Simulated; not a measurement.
# Cr5SrBa2H2Si2Ga2, r2SCAN: a self-consistent calculation at fixed positions

Program: an electronic-structure code (development build), plane waves with its own PAW datasets. The cell is a stack of two films. It was generated, and needn't be a real material.

## Input

Lengths are in Å, energies in eV and positions fractional. Keys for the starting density, mixing and convergence are left out.

```yaml
crystal:
  lattice:
    - [5.119746, 0.007131, -0.00646]
    - [0.005662, 4.053967, 0.000714]
    - [-0.01615, 0.002247, 12.828878]
  atoms:
    - { symbol: Cr, position: [0.748574, 0.202597, 0.057138] }
    - { symbol: Cr, position: [0.25667, 0.176445, 0.163871] }
    - { symbol: Sr, position: [0.749887, 0.197813, 0.277301] }
    - { symbol: Cr, position: [0.011098, 0.696002, 0.10496] }
    - { symbol: Cr, position: [0.5051, 0.708378, 0.121867] }
    - { symbol: Cr, position: [0.244058, 0.699763, 0.274348] }
    - { symbol: Ba, position: [0.14292, 0.568003, 0.60772] }
    - { symbol: Ba, position: [0.14539, 0.047242, 0.910757] }
    - { symbol: H, position: [0.034357, 0.572582, 0.410559] }
    - { symbol: H, position: [0.032787, 0.062953, 0.712208] }
    - { symbol: Si, position: [0.60599, 0.064512, 0.514104] }
    - { symbol: Si, position: [0.606035, 0.582477, 0.811479] }
    - { symbol: Ga, position: [0.690614, 0.55244, 0.408118] }
    - { symbol: Ga, position: [0.675889, 0.039244, 0.714953] }
kpoints:
  mp_grid: { grid: [4, 5, 2], shift: [0.0, 0.5, 0.5] }
magnetization:
  spin_polarized: false
scf:
  occupations: { method: fermi_dirac }
  lower_state_search: "off"
hamiltonian:
  pseudopotentials: { kind: paw }
  xc: r2scan
basis:
  ecutwfc: 500
```

## Result

- Free energy: -41278.9899 eV per cell, -2948.4993 eV per atom (its zero depends on the PAW datasets)
- Energy extrapolated to zero smearing: -41278.8216 eV per cell
- Valence electrons: 136
- k-points at the start of the run: 20
- Spin: not polarised

Electrons near each atom are the smooth valence density's integral over a sphere (radii in Å: Cr 1.40, Sr 1.40, Ba 1.40, H 0.66, Si 1.40, Ga 1.40). The spheres may overlap, only waves up to 11 Å⁻¹ are summed, and the values aren't ionic charges.

| Atom | Electrons |
|---|---|
| Cr 1 | 13.43 |
| Cr 2 | 13.72 |
| Sr 3 | 8.46 |
| Cr 4 | 13.67 |
| Cr 5 | 13.70 |
| Cr 6 | 13.42 |
| Ba 7 | 7.40 |
| Ba 8 | 7.47 |
| H 9 | 0.65 |
| H 10 | 0.68 |
| Si 11 | 3.28 |
| Si 12 | 3.26 |
| Ga 13 | 12.48 |
| Ga 14 | 12.24 |

Long-wave Fourier components of the smooth valence density, as its integral over the cell times exp(-iG·r), in electrons:

| h k l | d, Å | Re | Im |
|---|---|---|---|
| 0 0 1 | 12.829 | 20.6 | -36.7 |
| 0 0 2 | 6.414 | -13.2 | -30.8 |
| 1 0 0 | 5.120 | -3.72 | 7.94 |
| 1 0 -1 | 4.759 | 16.0 | -8.01 |
| 1 0 1 | 4.751 | -5.28 | -5.53 |
| 0 0 3 | 4.276 | -3.44 | -23.8 |
| 0 1 0 | 4.054 | 0.89 | 6.89 |
| 1 0 -2 | 4.006 | 13.5 | 12.5 |
| 1 0 2 | 3.997 | -1.32 | 9.63 |
| 0 1 1 | 3.866 | 21.8 | 11.0 |
| 0 1 -1 | 3.865 | 2.88 | -18.5 |
| 0 1 2 | 3.428 | -7.95 | -9.86 |
| 0 1 -2 | 3.426 | -10.7 | 5.49 |
| 1 0 -3 | 3.286 | -30.1 | 7.78 |

This state isn't known to be the ground state.
